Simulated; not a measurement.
# La2Fe2As2O2, r2SCAN +U: a self-consistent calculation at fixed positions

Program: an electronic-structure code (development build), plane waves with its own PAW datasets. The cell matches entry 4107570 of the Crystallography Open Database, at 0.982 times its volume per atom.

## Input

Lengths are in Å, energies in eV and positions fractional. Keys for the starting density, mixing and convergence are left out.

```yaml
crystal:
  lattice:
    - [4.01145974, 0.0, 0.0]
    - [0.0, 4.01145974, 0.0]
    - [0.0, 0.0, 8.68919479]
  atoms:
    - { symbol: La, position: [0.25, 0.25, 0.14154] }
    - { symbol: La, position: [0.75, 0.75, 0.85846] }
    - { symbol: Fe, position: [0.75, 0.25, 0.5], spin: 4.0 }
    - { symbol: Fe, position: [0.25, 0.75, 0.5], spin: -4.0 }
    - { symbol: As, position: [0.25, 0.25, 0.6512] }
    - { symbol: As, position: [0.75, 0.75, 0.3488] }
    - { symbol: O, position: [0.75, 0.25, 0.0] }
    - { symbol: O, position: [0.25, 0.75, 0.0] }
kpoints:
  mp_grid: { grid: [5, 5, 2], shift: [0.5, 0.5, 0.5] }
magnetization:
  spin_polarized: true
scf:
  occupations: { method: gaussian, width: 0.1939 }
hamiltonian:
  pseudopotentials: { kind: paw }
  xc: r2scan
  hubbard:
    projectors: all-electron-ortho-atomic
    sites: [{ species: Fe, l: d, u_eff: 2.64 }]
basis:
  ecutwfc: 500
```

## Result

- Free energy: -32375.1234 eV per cell, -4046.8904 eV per atom (its zero depends on the PAW datasets)
- Energy extrapolated to zero smearing: -32375.1234 eV per cell
- Valence electrons: 96
- k-points at the start of the run: 25 (the crystal's symmetry wasn't imposed)
- Spin: collinear
- Total spin moment of the cell: about 0.0 μB

Electrons near each atom are the smooth valence density's integral over a sphere (radii in Å: La 1.40, Fe 1.40, As 1.40, O 0.95). The spheres may overlap, only waves up to 11 Å⁻¹ are summed, and the values aren't ionic charges. The spin moments are the program's own, from other spheres that don't overlap.

| Atom | Electrons | Spin moment, μB |
|---|---|---|
| La 1 | 8.29 | 0.00 |
| La 2 | 8.29 | 0.00 |
| Fe 3 | 15.69 | 3.04 |
| Fe 4 | 15.69 | -3.04 |
| As 5 | 14.51 | 0.00 |
| As 6 | 14.51 | 0.00 |
| O 7 | 5.77 | -0.01 |
| O 8 | 5.77 | 0.01 |

Long-wave Fourier components of the smooth valence density, as its integral over the cell times exp(-iG·r), in electrons:

| h k l | d, Å | Re | Im |
|---|---|---|---|
| 0 0 1 | 8.689 | -23.3 | 0.00 |
| 0 0 2 | 4.345 | 26.9 | 0.00 |
| 0 1 1 | 3.642 | 10.3 | 0.00 |
| 0 1 -1 | 3.642 | -10.3 | 0.00 |
| 1 0 1 | 3.642 | 10.3 | 0.00 |
| 1 0 -1 | 3.642 | -10.3 | 0.00 |
| 0 1 2 | 2.947 | -26.6 | 0.00 |
| 0 1 -2 | 2.947 | 26.6 | 0.00 |
| 1 0 2 | 2.947 | -26.6 | 0.00 |
| 1 0 -2 | 2.947 | 26.6 | 0.00 |
| 0 0 3 | 2.896 | -1.13 | 0.00 |
| 1 1 0 | 2.837 | 4.16 | 0.00 |
| 1 -1 0 | 2.837 | -4.16 | 0.00 |
| 1 1 1 | 2.696 | -6.17 | 0.00 |

This state isn't known to be the ground state.
